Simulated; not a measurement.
# I2CH2, a composed functional: a self-consistent calculation at fixed positions

Program: an electronic-structure code (development build), plane waves with its own PAW datasets. The cell is strained, with displaced atoms. It was generated, and needn't be a real material.

## Input

Lengths are in Å, energies in eV and positions fractional. Keys for the starting density, mixing and convergence are left out.

```yaml
crystal:
  lattice:
    - [-3.722881, 0.005692, 2.412823]
    - [3.718877, 0.020292, 2.406634]
    - [0.010938, 6.612224, 2.445329]
  atoms:
    - { symbol: I, position: [0.071601, 0.12303, 0.286777] }
    - { symbol: I, position: [0.341865, 0.371226, 0.753289] }
    - { symbol: C, position: [0.994052, 0.995406, 0.001249] }
    - { symbol: H, position: [0.805208, 0.023665, 0.979021] }
    - { symbol: H, position: [0.999748, 0.736923, 0.001373] }
kpoints:
  mp_grid: { grid: [5, 5, 3], shift: [0.0, 0.0, 0.5] }
magnetization:
  spin_polarized: false
scf:
  occupations: { method: fermi_dirac }
  lower_state_search: "off"
hamiltonian:
  pseudopotentials: { kind: paw }
  xc: { exchange: rpw86, correlation: lda }
basis:
  ecutwfc: 420
```

## Result

- Free energy: -15544.6716 eV per cell, -3108.9343 eV per atom (its zero depends on the PAW datasets)
- Energy extrapolated to zero smearing: -15544.6716 eV per cell
- Valence electrons: 40
- k-points at the start of the run: 38
- Spin: not polarised

Electrons near each atom are the smooth valence density's integral over a sphere (radii in Å: I 1.40, C 1.06, H 0.66). The spheres may overlap, only waves up to 11 Å⁻¹ are summed, and the values aren't ionic charges.

| Atom | Electrons |
|---|---|
| I 1 | 15.06 |
| I 2 | 15.25 |
| C 3 | 4.37 |
| H 4 | 1.13 |
| H 5 | 0.80 |

Long-wave Fourier components of the smooth valence density, as its integral over the cell times exp(-iG·r), in electrons:

| h k l | d, Å | Re | Im |
|---|---|---|---|
| 0 0 1 | 6.599 | 2.14 | 0.45 |
| 1 0 1 | 3.878 | 6.14 | -15.4 |
| 0 1 1 | 3.877 | 1.90 | -14.3 |
| 1 0 0 | 3.863 | 8.11 | -14.6 |
| 0 1 0 | 3.853 | 3.81 | -16.4 |
| 1 -1 0 | 3.721 | 25.6 | 5.88 |
| 0 0 2 | 3.300 | -17.0 | 5.45 |
| 1 -1 -1 | 3.247 | -0.64 | -1.31 |
| 1 -1 1 | 3.236 | 1.89 | -0.02 |
| 0 1 2 | 2.993 | 6.88 | 17.4 |
| 1 0 2 | 2.989 | 2.66 | 16.9 |
| 1 0 -1 | 2.969 | -3.15 | 15.8 |
| 0 1 -1 | 2.960 | 0.58 | 15.9 |
| 1 -1 -2 | 2.474 | -12.0 | -7.84 |

This state isn't known to be the ground state.
